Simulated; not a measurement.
# Gd2N2, PBE +U: a self-consistent calculation at fixed positions

Program: an electronic-structure code (development build), plane waves with its own PAW datasets. The cell is a known structure type with other elements put in, at an estimated volume. It was generated, and needn't be a real material.

## Input

Lengths are in Å, energies in eV and positions fractional. Keys for the starting density, mixing and convergence are left out.

```yaml
crystal:
  lattice:
    - [4.9623481, 2.48117405, 2.48117405]
    - [2.48117405, 4.9623481, 2.48117405]
    - [2.48117405, 2.48117405, 4.9623481]
  atoms:
    - { symbol: Gd, position: [0.0, 0.0, 0.0], spin: 7.0 }
    - { symbol: Gd, position: [0.5, 0.5, 0.5], spin: 7.0 }
    - { symbol: "N", position: [0.25, 0.25, 0.25] }
    - { symbol: "N", position: [0.75, 0.75, 0.75] }
kpoints:
  mp_grid: { grid: [6, 6, 6], shift: [0.5, 0.5, 0.5] }
magnetization:
  spin_polarized: true
scf:
  occupations: { method: fermi_dirac, width: 0.017 }
hamiltonian:
  pseudopotentials: { kind: paw }
  xc: pbe
  hubbard:
    projectors: all-electron-ortho-atomic
    sites: [{ species: Gd, l: f, u_eff: 6.65 }]
basis:
  ecutwfc: 420
```

## Result

- Free energy: -19438.1486 eV per cell, -4859.5371 eV per atom (its zero depends on the PAW datasets)
- Energy extrapolated to zero smearing: -19438.1485 eV per cell
- Valence electrons: 46
- k-points at the start of the run: 28
- Spin: collinear
- Total spin moment of the cell: about 14.0 μB

Electrons near each atom are the smooth valence density's integral over a sphere (radii in Å: Gd 1.40, N 1.02). The spheres may overlap, only waves up to 11 Å⁻¹ are summed, and the values aren't ionic charges. The spin moments are the program's own, from other spheres that don't overlap.

| Atom | Electrons | Spin moment, μB |
|---|---|---|
| Gd 1 | 15.84 | 6.93 |
| Gd 2 | 15.84 | 6.93 |
| N 3 | 4.82 | -0.15 |
| N 4 | 4.82 | -0.15 |

Long-wave Fourier components of the smooth valence density, as its integral over the cell times exp(-iG·r), in electrons:

| h k l | d, Å | Re | Im |
|---|---|---|---|
| 2 2 2 | 2.865 | 13.3 | 0.00 |
| 0 1 1 | 2.865 | 13.3 | 0.00 |
| 1 0 1 | 2.865 | 13.3 | 0.00 |
| 1 1 0 | 2.865 | 13.3 | 0.00 |
| 2 1 1 | 2.481 | 23.1 | 0.00 |
| 1 1 2 | 2.481 | 23.1 | 0.00 |
| 1 2 1 | 2.481 | 23.1 | 0.00 |
| 0 1 -1 | 1.754 | 13.3 | 0.00 |
| 1 0 -1 | 1.754 | 13.3 | 0.00 |
| 1 -1 0 | 1.754 | 13.3 | 0.00 |
| 2 3 3 | 1.754 | 13.3 | 0.00 |
| 3 2 3 | 1.754 | 13.3 | 0.00 |
| 3 3 2 | 1.754 | 13.3 | 0.00 |
| 0 0 2 | 1.496 | 5.22 | 0.00 |

This state isn't known to be the ground state.
